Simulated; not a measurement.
# Bi2Cl4Cu2Ir2, PBE: a self-consistent calculation at fixed positions

Program: an electronic-structure code (development build), plane waves with its own PAW datasets. The cell is a known structure type with other elements put in, at an estimated volume. It was generated, and needn't be a real material.

## Input

Lengths are in Å, energies in eV and positions fractional. Keys for the starting density, mixing and convergence are left out.

```yaml
crystal:
  lattice:
    - [3.885349, 0.0, 0.0]
    - [1.942675, -6.258261, 0.0]
    - [0.0, 0.0, -8.41581]
  atoms:
    - { symbol: Bi, position: [0.2997, 0.4006, 0.75] }
    - { symbol: Bi, position: [0.7003, 0.5994, 0.25] }
    - { symbol: Cl, position: [0.35239, 0.29522, 0.43825] }
    - { symbol: Cl, position: [0.64761, 0.70478, 0.93825] }
    - { symbol: Cl, position: [0.64761, 0.70478, 0.56175] }
    - { symbol: Cl, position: [0.35239, 0.29522, 0.06175] }
    - { symbol: Cu, position: [0.0, 0.0, 0.5] }
    - { symbol: Cu, position: [0.0, 0.0, 0.0] }
    - { symbol: Ir, position: [0.93727, 0.12546, 0.75] }
    - { symbol: Ir, position: [0.06273, 0.87454, 0.25] }
kpoints:
  mp_grid: { grid: [5, 3, 2], shift: [0.5, 0.0, 0.5] }
magnetization:
  spin_polarized: false
scf:
  occupations: { method: gaussian, width: 0.1026 }
  lower_state_search: "off"
hamiltonian:
  pseudopotentials: { kind: paw }
  xc: pbe
basis:
  ecutwfc: 420
```

## Result

- Free energy: -66228.4203 eV per cell, -6622.8420 eV per atom (its zero depends on the PAW datasets)
- Energy extrapolated to zero smearing: -66228.3746 eV per cell
- Valence electrons: 130
- k-points at the start of the run: 8
- Spin: not polarised

Electrons near each atom are the smooth valence density's integral over a sphere (radii in Å: Bi 1.40, Cl 1.28, Cu 1.40, Ir 1.40). The spheres may overlap, only waves up to 11 Å⁻¹ are summed, and the values aren't ionic charges.

| Atom | Electrons |
|---|---|
| Bi 1 | 12.90 |
| Bi 2 | 12.90 |
| Cl 3 | 6.19 |
| Cl 4 | 6.19 |
| Cl 5 | 6.19 |
| Cl 6 | 6.19 |
| Cu 7 | 18.79 |
| Cu 8 | 18.79 |
| Ir 9 | 16.18 |
| Ir 10 | 16.18 |

Long-wave Fourier components of the smooth valence density, as its integral over the cell times exp(-iG·r), in electrons:

| h k l | d, Å | Re | Im |
|---|---|---|---|
| 0 1 0 | 6.258 | 29.3 | 0.00 |
| 0 1 1 | 5.022 | 25.3 | 0.00 |
| 0 1 -1 | 5.022 | -25.3 | 0.00 |
| 0 0 2 | 4.208 | 0.20 | 0.00 |
| 1 0 0 | 3.711 | 36.9 | 0.00 |
| 1 1 0 | 3.711 | 36.9 | 0.00 |
| 0 1 2 | 3.492 | 26.3 | 0.00 |
| 0 1 -2 | 3.492 | 26.3 | 0.00 |
| 1 0 1 | 3.395 | 3.25 | 0.00 |
| 1 0 -1 | 3.395 | -3.25 | 0.00 |
| 1 1 1 | 3.395 | -3.25 | 0.00 |
| 1 1 -1 | 3.395 | 3.25 | 0.00 |
| 0 2 0 | 3.129 | 22.0 | 0.00 |
| 0 2 1 | 2.933 | 7.84 | 0.00 |

This state isn't known to be the ground state.
